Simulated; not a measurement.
# O3LaV, a composed functional: a self-consistent calculation at fixed positions

Program: an electronic-structure code (development build), plane waves with its own PAW datasets. The cell is strained, with displaced atoms. It was generated, and needn't be a real material.

## Input

Lengths are in Å, energies in eV and positions fractional. Keys for the starting density, mixing and convergence are left out.

```yaml
crystal:
  lattice:
    - [3.895884, -0.025285, -0.025279]
    - [-0.025285, 3.971984, 0.029005]
    - [-0.025279, 0.029005, 3.944566]
  atoms:
    - { symbol: O, position: [0.512968, 0.504179, 0.999307] }
    - { symbol: O, position: [0.008037, 0.492741, 0.493812] }
    - { symbol: O, position: [0.495003, 0.994735, 0.49975] }
    - { symbol: La, position: [0.002849, 0.991113, 0.001614] }
    - { symbol: V, position: [0.498044, 0.507368, 0.49814], spin: 2.0 }
kpoints:
  mp_grid: { grid: [5, 5, 5], shift: [0, 0, 0] }
magnetization:
  spin_polarized: true
scf:
  occupations: { method: fermi_dirac }
hamiltonian:
  pseudopotentials: { kind: paw }
  xc:
    exchange: pbe
    correlation: pbe
    exx: { coeff: 0.102, omega: 0.291 }
basis:
  ecutwfc: 420
```

## Result

- Free energy: -10872.7970 eV per cell, -2174.5594 eV per atom (its zero depends on the PAW datasets)
- Energy extrapolated to zero smearing: -10872.7677 eV per cell
- Valence electrons: 42
- k-points at the start of the run: 63
- Spin: collinear
- Total spin moment of the cell: about 2.0 μB

Electrons near each atom are the smooth valence density's integral over a sphere (radii in Å: O 0.95, La 1.40, V 1.40). The spheres may overlap, only waves up to 11 Å⁻¹ are summed, and the values aren't ionic charges. The spin moments are the program's own, from other spheres that don't overlap.

| Atom | Electrons | Spin moment, μB |
|---|---|---|
| O 1 | 5.74 | 0.01 |
| O 2 | 5.75 | -0.02 |
| O 3 | 5.73 | 0.03 |
| La 4 | 8.06 | 0.05 |
| V 5 | 13.23 | 1.37 |

Long-wave Fourier components of the smooth valence density, as the integral over the cell of the density times exp(-iG·r), in electrons:

| h k l | d, Å | Re | Im |
|---|---|---|---|
| 0 1 0 | 3.971 | -9.06 | 0.86 |
| 0 0 1 | 3.944 | -9.10 | -0.36 |
| 1 0 0 | 3.895 | -9.13 | -0.23 |
| 0 1 1 | 2.819 | 7.12 | 0.20 |
| 1 -1 0 | 2.799 | 7.06 | 0.39 |
| 1 0 -1 | 2.789 | 7.08 | 0.87 |
| 0 1 -1 | 2.778 | 6.96 | -0.20 |
| 1 1 0 | 2.763 | 6.91 | -0.85 |
| 1 0 1 | 2.754 | 6.93 | 0.62 |
| 1 -1 -1 | 2.304 | 6.46 | -1.18 |
| 1 1 1 | 2.264 | 6.26 | 0.20 |
| 1 1 -1 | 2.262 | 6.25 | 0.07 |
| 1 -1 1 | 2.262 | 6.28 | -1.03 |
| 0 2 0 | 1.986 | 15.9 | -0.05 |

This state isn't known to be the ground state. A hybrid can settle in a wrong state on a partly filled d or f shell, so these values are doubtful.
